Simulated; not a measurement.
# Cl3RbGe, a composed functional: a self-consistent calculation at fixed positions

Program: an electronic-structure code (development build), plane waves with its own PAW datasets. The cell is a known structure type with other elements put in, at an estimated volume. It was generated, and needn't be a real material.

## Input

Lengths are in Å, energies in eV and positions fractional. Keys for the starting density, mixing and convergence are left out.

```yaml
crystal:
  lattice:
    - [3.791447, 2.188989, 3.208545]
    - [-3.791447, 2.188989, 3.208545]
    - [0.0, -4.377987, 3.208545]
  atoms:
    - { symbol: Cl, position: [0.50693, 0.99874, 0.50693] }
    - { symbol: Cl, position: [0.50693, 0.50693, 0.99874] }
    - { symbol: Cl, position: [0.99874, 0.50693, 0.50693] }
    - { symbol: Rb, position: [0.01, 0.01, 0.01] }
    - { symbol: Ge, position: [0.53943, 0.53943, 0.53943] }
kpoints:
  mp_grid: { grid: [4, 4, 4], shift: [0.5, 0.5, 0.5] }
magnetization:
  spin_polarized: false
scf:
  occupations: { method: methfessel_paxton, width: 0.0228 }
  lower_state_search: "off"
hamiltonian:
  pseudopotentials: { kind: paw }
  xc: { exchange: r2scan, correlation: pbe }
basis:
  ecutwfc: 500
```

## Result

- Free energy: -10837.9936 eV per cell, -2167.5987 eV per atom (its zero depends on the PAW datasets)
- Energy extrapolated to zero smearing: -10837.9936 eV per cell
- Valence electrons: 44
- k-points at the start of the run: 10
- Spin: not polarised

Electrons near each atom are the smooth valence density's integral over a sphere (radii in Å: Cl 1.28, Rb 1.40, Ge 1.40). The spheres may overlap, only waves up to 11 Å⁻¹ are summed, and the values aren't ionic charges.

| Atom | Electrons |
|---|---|
| Cl 1 | 6.23 |
| Cl 2 | 6.23 |
| Cl 3 | 6.23 |
| Rb 4 | 7.44 |
| Ge 5 | 12.44 |

Long-wave Fourier components of the smooth valence density, as the integral over the cell of the density times exp(-iG·r), in electrons:

| h k l | d, Å | Re | Im |
|---|---|---|---|
| 0 0 1 | 5.425 | -10.7 | 3.04 |
| 0 1 0 | 5.425 | -10.7 | 3.04 |
| 1 0 0 | 5.425 | -10.7 | 3.04 |
| 0 1 1 | 3.882 | 10.1 | -5.83 |
| 1 1 0 | 3.882 | 10.1 | -5.83 |
| 1 0 1 | 3.882 | 10.1 | -5.83 |
| 0 1 -1 | 3.791 | 11.3 | 0.00 |
| 1 -1 0 | 3.791 | 11.3 | 0.00 |
| 1 0 -1 | 3.791 | 11.3 | 0.00 |
| 1 1 1 | 3.208 | 8.69 | 4.87 |
| 1 1 -1 | 3.108 | 6.02 | 1.80 |
| 1 -1 -1 | 3.108 | 6.02 | -1.80 |
| 1 -1 1 | 3.108 | 6.02 | 1.80 |
| 0 0 2 | 2.712 | 20.5 | -5.13 |

This state isn't known to be the ground state.
